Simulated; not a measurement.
# Bi4Ag4, PBEsol: a self-consistent calculation at fixed positions

Program: an electronic-structure code (development build), plane waves with its own PAW datasets. The cell is a known structure type with other elements put in, at an estimated volume. It was generated, and needn't be a real material.

## Input

Lengths are in Å, energies in eV and positions fractional. Keys for the starting density, mixing and convergence are left out.

```yaml
crystal:
  lattice:
    - [5.419066, 0.0, 0.0]
    - [0.0, 4.418382, 0.0]
    - [0.0, 0.0, 8.215352]
  atoms:
    - { symbol: Bi, position: [0.25, 0.5, 0.18132] }
    - { symbol: Bi, position: [0.75, 0.5, 0.81868] }
    - { symbol: Ag, position: [0.25, 0.0, 0.41838] }
    - { symbol: Ag, position: [0.75, 0.0, 0.58162] }
    - { symbol: Bi, position: [0.25, 0.0, 0.75927] }
    - { symbol: Bi, position: [0.75, 0.0, 0.24073] }
    - { symbol: Ag, position: [0.0, 0.5, 0.5] }
    - { symbol: Ag, position: [0.5, 0.5, 0.5] }
kpoints:
  mp_grid: { grid: [4, 4, 3], shift: [0.5, 0.5, 0.5] }
magnetization:
  spin_polarized: false
scf:
  occupations: { method: gaussian, width: 0.1943 }
  lower_state_search: "off"
hamiltonian:
  pseudopotentials: { kind: paw }
  xc: pbesol
basis:
  ecutwfc: 420
```

## Result

- Free energy: -79056.2283 eV per cell, -9882.0285 eV per atom (its zero depends on the PAW datasets)
- Energy extrapolated to zero smearing: -79056.2038 eV per cell
- Valence electrons: 136
- k-points at the start of the run: 8
- Spin: not polarised

Electrons near each atom are the smooth valence density's integral over a sphere (radii in Å: Bi 1.40, Ag 1.40). The spheres may overlap, only waves up to 11 Å⁻¹ are summed, and the values aren't ionic charges.

| Atom | Electrons |
|---|---|
| Bi 1 | 12.79 |
| Bi 2 | 12.79 |
| Ag 3 | 18.32 |
| Ag 4 | 18.32 |
| Bi 5 | 12.75 |
| Bi 6 | 12.75 |
| Ag 7 | 18.30 |
| Ag 8 | 18.30 |

Long-wave Fourier components of the smooth valence density, as its integral over the cell times exp(-iG·r), in electrons:

| h k l | d, Å | Re | Im |
|---|---|---|---|
| 0 0 1 | 8.215 | -54.0 | 0.00 |
| 1 0 1 | 4.524 | -13.4 | 0.00 |
| 1 0 -1 | 4.524 | 13.4 | 0.00 |
| 0 1 0 | 4.418 | -0.05 | 0.00 |
| 0 0 2 | 4.108 | 11.9 | 0.00 |
| 0 1 1 | 3.891 | -3.36 | 0.00 |
| 0 1 -1 | 3.891 | -3.36 | 0.00 |
| 1 0 2 | 3.273 | 11.8 | 0.00 |
| 1 0 -2 | 3.273 | -11.8 | 0.00 |
| 1 1 1 | 3.161 | 18.8 | 0.00 |
| 1 1 -1 | 3.161 | -18.8 | 0.00 |
| 1 -1 1 | 3.161 | 18.8 | 0.00 |
| 1 -1 -1 | 3.161 | -18.8 | 0.00 |
| 0 1 2 | 3.008 | -17.5 | 0.00 |

This state isn't known to be the ground state.
